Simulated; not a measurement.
# Rh3BGd, PBE: a self-consistent calculation at fixed positions

Program: an electronic-structure code (development build), plane waves with its own PAW datasets. The cell is strained, with displaced atoms. It was generated, and needn't be a real material.

## Input

Lengths are in Å, energies in eV and positions fractional. Keys for the starting density, mixing and convergence are left out.

```yaml
crystal:
  lattice:
    - [3.925712, 0.026331, 0.010706]
    - [0.026331, 4.223294, 0.102685]
    - [0.010706, 0.102685, 4.237025]
  atoms:
    - { symbol: Rh, position: [0.016916, 0.544847, 0.516727] }
    - { symbol: Rh, position: [0.526331, 0.989156, 0.458454] }
    - { symbol: Rh, position: [0.515918, 0.546819, 0.023461] }
    - { symbol: B, position: [0.48049, 0.459635, 0.519717] }
    - { symbol: Gd, position: [0.038901, 0.994855, 0.983894] }
kpoints:
  mp_grid: { grid: [5, 4, 4], shift: [0.5, 0.5, 0.0] }
magnetization:
  spin_polarized: true
scf:
  occupations: { method: fermi_dirac }
hamiltonian:
  pseudopotentials: { kind: paw }
  xc: pbe
basis:
  ecutwfc: 420
```

## Result

- Free energy: -28699.5922 eV per cell, -5739.9184 eV per atom (its zero depends on the PAW datasets)
- Energy extrapolated to zero smearing: -28699.5386 eV per cell
- Valence electrons: 72
- k-points at the start of the run: 40
- Spin: collinear
- Total spin moment of the cell: about 7.0 μB

Electrons near each atom are the smooth valence density's integral over a sphere (radii in Å: Rh 1.40, B 1.15, Gd 1.40). The spheres may overlap, only waves up to 11 Å⁻¹ are summed, and the values aren't ionic charges. The spin moments are the program's own, from other spheres that don't overlap.

| Atom | Electrons | Spin moment, μB |
|---|---|---|
| Rh 1 | 16.76 | -0.01 |
| Rh 2 | 16.61 | -0.02 |
| Rh 3 | 16.56 | -0.02 |
| B 4 | 3.63 | 0.00 |
| Gd 5 | 16.02 | 6.88 |

Long-wave Fourier components of the smooth valence density, as its integral over the cell times exp(-iG·r), in electrons:

| h k l | d, Å | Re | Im |
|---|---|---|---|
| 0 0 1 | 4.233 | -1.74 | -2.42 |
| 0 1 0 | 4.219 | -0.94 | 8.41 |
| 1 0 0 | 3.925 | -2.20 | -1.31 |
| 0 1 1 | 3.064 | 1.83 | -1.33 |
| 0 1 -1 | 2.918 | 1.01 | 1.55 |
| 1 1 0 | 2.892 | 0.69 | -0.63 |
| 1 0 1 | 2.885 | 1.38 | 4.31 |
| 1 0 -1 | 2.872 | -0.58 | -7.80 |
| 1 -1 0 | 2.856 | 0.79 | -0.32 |
| 1 1 1 | 2.430 | 31.1 | -8.38 |
| 1 -1 -1 | 2.400 | 30.6 | -1.88 |
| 1 1 -1 | 2.348 | 30.8 | -10.2 |
| 1 -1 1 | 2.336 | 31.9 | -0.02 |
| 0 0 2 | 2.117 | 27.8 | 1.23 |

This state isn't known to be the ground state.
